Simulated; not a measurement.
# Fe2Si4Er4, PBE: a self-consistent calculation at fixed positions

Program: an electronic-structure code (development build), plane waves with its own PAW datasets. The cell is strained, with displaced atoms. It was generated, and needn't be a real material.

## Input

Lengths are in Å, energies in eV and positions fractional. Keys for the starting density, mixing and convergence are left out.

```yaml
crystal:
  lattice:
    - [-0.034384, 4.039361, 0.053752]
    - [5.044307, -2.063087, -0.020926]
    - [-0.49228, 1.910518, -8.268571]
  atoms:
    - { symbol: Fe, position: [0.279872, 0.938598, 0.415985] }
    - { symbol: Fe, position: [0.747702, 0.060531, 0.656947] }
    - { symbol: Si, position: [0.325291, 0.249673, 0.556044] }
    - { symbol: Si, position: [0.635807, 0.698025, 0.465042] }
    - { symbol: Si, position: [0.561868, 0.91029, 0.887912] }
    - { symbol: Si, position: [0.495764, 0.139363, 0.111538] }
    - { symbol: Er, position: [0.977491, 0.661398, 0.676292] }
    - { symbol: Er, position: [0.007025, 0.348207, 0.323531] }
    - { symbol: Er, position: [0.215099, 0.263925, 0.8931] }
    - { symbol: Er, position: [0.848209, 0.716137, 0.108324] }
kpoints:
  mp_grid: { grid: [5, 4, 2], shift: [0.0, 0.5, 0.5] }
magnetization:
  spin_polarized: false
scf:
  occupations: { method: fermi_dirac }
  lower_state_search: "off"
hamiltonian:
  pseudopotentials: { kind: paw }
  xc: pbe
basis:
  ecutwfc: 420
```

## Result

- Free energy: -59850.8342 eV per cell, -5985.0834 eV per atom (its zero depends on the PAW datasets)
- Energy extrapolated to zero smearing: -59849.7853 eV per cell
- Valence electrons: 136
- k-points at the start of the run: 20
- Spin: not polarised

Electrons near each atom are the smooth valence density's integral over a sphere (radii in Å: Fe 1.40, Si 1.40, Er 1.40). The spheres may overlap, only waves up to 11 Å⁻¹ are summed, and the values aren't ionic charges.

| Atom | Electrons |
|---|---|
| Fe 1 | 16.29 |
| Fe 2 | 16.32 |
| Si 3 | 4.52 |
| Si 4 | 3.84 |
| Si 5 | 4.09 |
| Si 6 | 3.76 |
| Er 7 | 20.34 |
| Er 8 | 20.21 |
| Er 9 | 20.28 |
| Er 10 | 20.14 |

Long-wave Fourier components of the smooth valence density, as its integral over the cell times exp(-iG·r), in electrons:

| h k l | d, Å | Re | Im |
|---|---|---|---|
| 0 0 1 | 8.293 | -9.21 | 5.35 |
| 0 1 0 | 5.018 | 3.32 | -0.46 |
| 0 1 -1 | 4.409 | -11.4 | -9.61 |
| 0 1 1 | 4.186 | -8.22 | 4.11 |
| 0 0 2 | 4.146 | -7.69 | -1.22 |
| 1 -1 0 | 3.679 | 0.48 | -7.44 |
| 1 -1 1 | 3.674 | 30.0 | 2.39 |
| 1 0 0 | 3.668 | 37.6 | -0.44 |
| 1 0 1 | 3.596 | -3.95 | -1.10 |
| 0 1 -2 | 3.293 | -28.4 | 2.66 |
| 1 0 -1 | 3.156 | -1.46 | 3.94 |
| 1 -1 -1 | 3.119 | 31.4 | -5.78 |
| 1 -1 2 | 3.110 | -6.00 | -9.06 |
| 0 1 2 | 3.108 | 47.8 | 4.13 |

This state isn't known to be the ground state.
